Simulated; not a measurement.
# Fe2P6, a composed functional: a self-consistent calculation at fixed positions

Program: an electronic-structure code (development build), plane waves with its own PAW datasets. The cell is a known structure type with other elements put in, at an estimated volume. It was generated, and needn't be a real material.

## Input

Lengths are in Å, energies in eV and positions fractional. Keys for the starting density, mixing and convergence are left out.

```yaml
crystal:
  lattice:
    - [2.85683282, -5.16024255, 0.0]
    - [2.85683282, -1.78931176, -4.84008515]
    - [6.08882868, 0.0, 0.0]
  atoms:
    - { symbol: Fe, position: [0.0, 0.0, 0.0] }
    - { symbol: Fe, position: [0.5, 0.5, 0.5] }
    - { symbol: P, position: [0.3393, 0.75, 0.75] }
    - { symbol: P, position: [0.1607, 0.3393, 0.75] }
    - { symbol: P, position: [0.75, 0.1607, 0.75] }
    - { symbol: P, position: [0.6607, 0.25, 0.25] }
    - { symbol: P, position: [0.8393, 0.6607, 0.25] }
    - { symbol: P, position: [0.25, 0.8393, 0.25] }
kpoints:
  mp_grid: { grid: [4, 4, 4], shift: [0.0, 0.0, 0.5] }
magnetization:
  spin_polarized: false
scf:
  occupations: { method: fermi_dirac }
  lower_state_search: "off"
hamiltonian:
  pseudopotentials: { kind: paw }
  xc:
    exchange: { pbe: { weight: 1.0, kappa: 0.571, mu: 0.1975 } }
    correlation: pbe
basis:
  ecutwfc: 420
```

## Result

- Free energy: -13433.4944 eV per cell, -1679.1868 eV per atom (its zero depends on the PAW datasets)
- Energy extrapolated to zero smearing: -13433.3828 eV per cell
- Valence electrons: 62
- k-points at the start of the run: 10
- Spin: not polarised

Electrons near each atom are the smooth valence density's integral over a sphere (radii in Å: Fe 1.40, P 1.39). The spheres may overlap, only waves up to 11 Å⁻¹ are summed, and the values aren't ionic charges.

| Atom | Electrons |
|---|---|
| Fe 1 | 16.92 |
| Fe 2 | 16.92 |
| P 3 | 4.38 |
| P 4 | 4.38 |
| P 5 | 4.38 |
| P 6 | 4.38 |
| P 7 | 4.38 |
| P 8 | 4.38 |

Long-wave Fourier components of the smooth valence density, as its integral over the cell times exp(-iG·r), in electrons:

| h k l | d, Å | Re | Im |
|---|---|---|---|
| 1 0 1 | 4.234 | 30.7 | 0.00 |
| 0 1 1 | 4.234 | 30.7 | 0.00 |
| 1 1 0 | 4.234 | 30.7 | 0.00 |
| 0 1 -1 | 3.041 | 20.8 | 0.00 |
| 1 0 -1 | 3.041 | 20.8 | 0.00 |
| 1 1 2 | 3.041 | 20.8 | 0.00 |
| 1 2 1 | 2.949 | 18.7 | 0.00 |
| 1 -1 0 | 2.949 | 18.7 | 0.00 |
| 2 1 1 | 2.949 | 18.7 | 0.00 |
| 1 -1 1 | 2.546 | -4.13 | 0.00 |
| 2 1 2 | 2.546 | 4.13 | 0.00 |
| 1 2 0 | 2.546 | 4.13 | 0.00 |
| 1 2 2 | 2.546 | -4.13 | 0.00 |
| 1 -1 -1 | 2.546 | 4.13 | 0.00 |

This state isn't known to be the ground state.
